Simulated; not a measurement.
# Cd2Zr4, r2SCAN: a self-consistent calculation at fixed positions

Program: an electronic-structure code (development build), plane waves with its own PAW datasets. The cell is a slab in vacuum. It was generated, and needn't be a real material.

## Input

Lengths are in Å, energies in eV and positions fractional. Keys for the starting density, mixing and convergence are left out.

```yaml
crystal:
  lattice:
    - [5.649123, 0.0, 0.0]
    - [-1.020107, -9.457812, 0.0]
    - [0.0, 0.0, 12.102507]
  atoms:
    - { symbol: Cd, position: [0.135376, 0.117864, 0.05523] }
    - { symbol: Cd, position: [0.467998, 0.360661, 0.162685] }
    - { symbol: Zr, position: [0.975131, 0.406305, 0.111388] }
    - { symbol: Zr, position: [0.084384, 0.833097, 0.139219] }
    - { symbol: Zr, position: [0.646415, 0.083549, 0.100451] }
    - { symbol: Zr, position: [0.5576, 0.664112, 0.066894] }
kpoints:
  mp_grid: { grid: [3, 2, 1], shift: [0.5, 0.0, 0.0] }
magnetization:
  spin_polarized: false
scf:
  occupations: { method: fermi_dirac }
  lower_state_search: "off"
hamiltonian:
  pseudopotentials: { kind: paw }
  xc: r2scan
basis:
  ecutwfc: 500
```

## Result

- Free energy: -33303.8498 eV per cell, -5550.6416 eV per atom (its zero depends on the PAW datasets)
- Energy extrapolated to zero smearing: -33303.6081 eV per cell
- Valence electrons: 88
- k-points at the start of the run: 4
- Spin: not polarised

Electrons near each atom are the smooth valence density's integral over a sphere (radii in Å: Cd 1.40, Zr 1.40). The spheres may overlap, only waves up to 11 Å⁻¹ are summed, and the values aren't ionic charges.

| Atom | Electrons |
|---|---|
| Cd 1 | 18.88 |
| Cd 2 | 18.82 |
| Zr 3 | 9.72 |
| Zr 4 | 9.72 |
| Zr 5 | 9.74 |
| Zr 6 | 9.70 |

Long-wave Fourier components of the smooth valence density, as its integral over the cell times exp(-iG·r), in electrons:

| h k l | d, Å | Re | Im |
|---|---|---|---|
| 0 0 1 | 12.102 | 64.0 | -50.6 |
| 0 1 0 | 9.458 | 2.08 | -20.3 |
| 0 1 1 | 7.452 | -6.76 | -9.83 |
| 0 1 -1 | 7.452 | 18.6 | -18.0 |
| 0 0 2 | 6.051 | 15.1 | -63.4 |
| 1 0 0 | 5.617 | -2.70 | -9.23 |
| 0 1 2 | 5.097 | -2.62 | -0.58 |
| 0 1 -2 | 5.097 | 26.9 | -2.00 |
| 1 0 1 | 5.095 | -2.44 | -1.43 |
| 1 0 -1 | 5.095 | 6.05 | -12.9 |
| 1 -1 0 | 5.074 | 21.2 | -8.87 |
| 0 2 0 | 4.729 | -2.39 | 0.13 |
| 1 -1 1 | 4.679 | 6.78 | -12.7 |
| 1 -1 -1 | 4.679 | 25.7 | 7.38 |

This state isn't known to be the ground state.
